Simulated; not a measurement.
# Fe2Ni4Se8, PBE: a self-consistent calculation at fixed positions

Program: an electronic-structure code (development build), plane waves with its own PAW datasets. The cell is a known structure type with other elements put in, then strained and with its atoms displaced. It was generated, and needn't be a real material.

## Input

Lengths are in Å, energies in eV and positions fractional. Keys for the starting density, mixing and convergence are left out.

```yaml
crystal:
  lattice:
    - [-0.052012, 4.97474, 4.959846]
    - [4.955384, -0.01383, 4.921664]
    - [4.956643, 4.937816, -0.015088]
  atoms:
    - { symbol: Fe, position: [0.124573, 0.152359, 0.109738] }
    - { symbol: Fe, position: [0.887495, 0.857509, 0.8842] }
    - { symbol: Ni, position: [0.531015, 0.494745, 0.483571] }
    - { symbol: Ni, position: [0.991665, 0.519912, 0.473287] }
    - { symbol: Ni, position: [0.552854, 0.50576, 0.956838] }
    - { symbol: Ni, position: [0.491003, 0.989488, 0.510127] }
    - { symbol: Se, position: [0.238677, 0.273971, 0.255767] }
    - { symbol: Se, position: [0.303259, 0.723045, 0.751896] }
    - { symbol: Se, position: [0.258664, 0.26948, 0.723161] }
    - { symbol: Se, position: [0.748541, 0.263594, 0.737895] }
    - { symbol: Se, position: [0.714248, 0.273083, 0.25293] }
    - { symbol: Se, position: [0.722986, 0.732791, 0.74592] }
    - { symbol: Se, position: [0.221182, 0.745843, 0.266162] }
    - { symbol: Se, position: [0.771707, 0.722261, 0.283319] }
kpoints:
  mp_grid: { grid: [3, 3, 3], shift: [0.0, 0.0, 0.0] }
magnetization:
  spin_polarized: false
scf:
  occupations: { method: fermi_dirac, width: 0.0409 }
  lower_state_search: "off"
hamiltonian:
  pseudopotentials: { kind: paw }
  xc: pbe
basis:
  ecutwfc: 420
```

## Result

- Free energy: -76072.9540 eV per cell, -5433.7824 eV per atom (its zero depends on the PAW datasets)
- Energy extrapolated to zero smearing: -76072.9248 eV per cell
- Valence electrons: 232
- k-points at the start of the run: 14
- Spin: not polarised

Electrons near each atom are the smooth valence density's integral over a sphere (radii in Å: Fe 1.40, Ni 1.38, Se 1.40). The spheres may overlap, only waves up to 11 Å⁻¹ are summed, and the values aren't ionic charges.

| Atom | Electrons |
|---|---|
| Fe 1 | 16.07 |
| Fe 2 | 15.74 |
| Ni 3 | 17.97 |
| Ni 4 | 18.41 |
| Ni 5 | 18.47 |
| Ni 6 | 17.95 |
| Se 7 | 15.21 |
| Se 8 | 15.23 |
| Se 9 | 15.15 |
| Se 10 | 15.20 |
| Se 11 | 15.22 |
| Se 12 | 15.56 |
| Se 13 | 15.09 |
| Se 14 | 15.52 |

Long-wave Fourier components of the smooth valence density, as its integral over the cell times exp(-iG·r), in electrons:

| h k l | d, Å | Re | Im |
|---|---|---|---|
| 1 0 0 | 5.781 | -16.2 | 8.06 |
| 0 0 1 | 5.724 | -20.1 | 1.55 |
| 0 1 0 | 5.722 | -29.3 | 2.60 |
| 1 1 1 | 5.701 | 24.9 | 3.16 |
| 0 1 1 | 4.982 | -0.85 | -1.11 |
| 1 0 1 | 4.963 | 2.00 | -14.4 |
| 1 1 0 | 4.948 | -3.67 | -9.17 |
| 1 -1 0 | 3.534 | 25.2 | -11.1 |
| 1 0 -1 | 3.530 | 27.3 | 14.2 |
| 2 1 1 | 3.512 | -26.1 | 8.36 |
| 1 1 2 | 3.498 | -25.9 | 0.56 |
| 0 1 -1 | 3.496 | 25.4 | -4.29 |
| 1 2 1 | 3.492 | -25.7 | 10.6 |
| 1 -1 -1 | 3.020 | 49.8 | -2.87 |

This state isn't known to be the ground state.
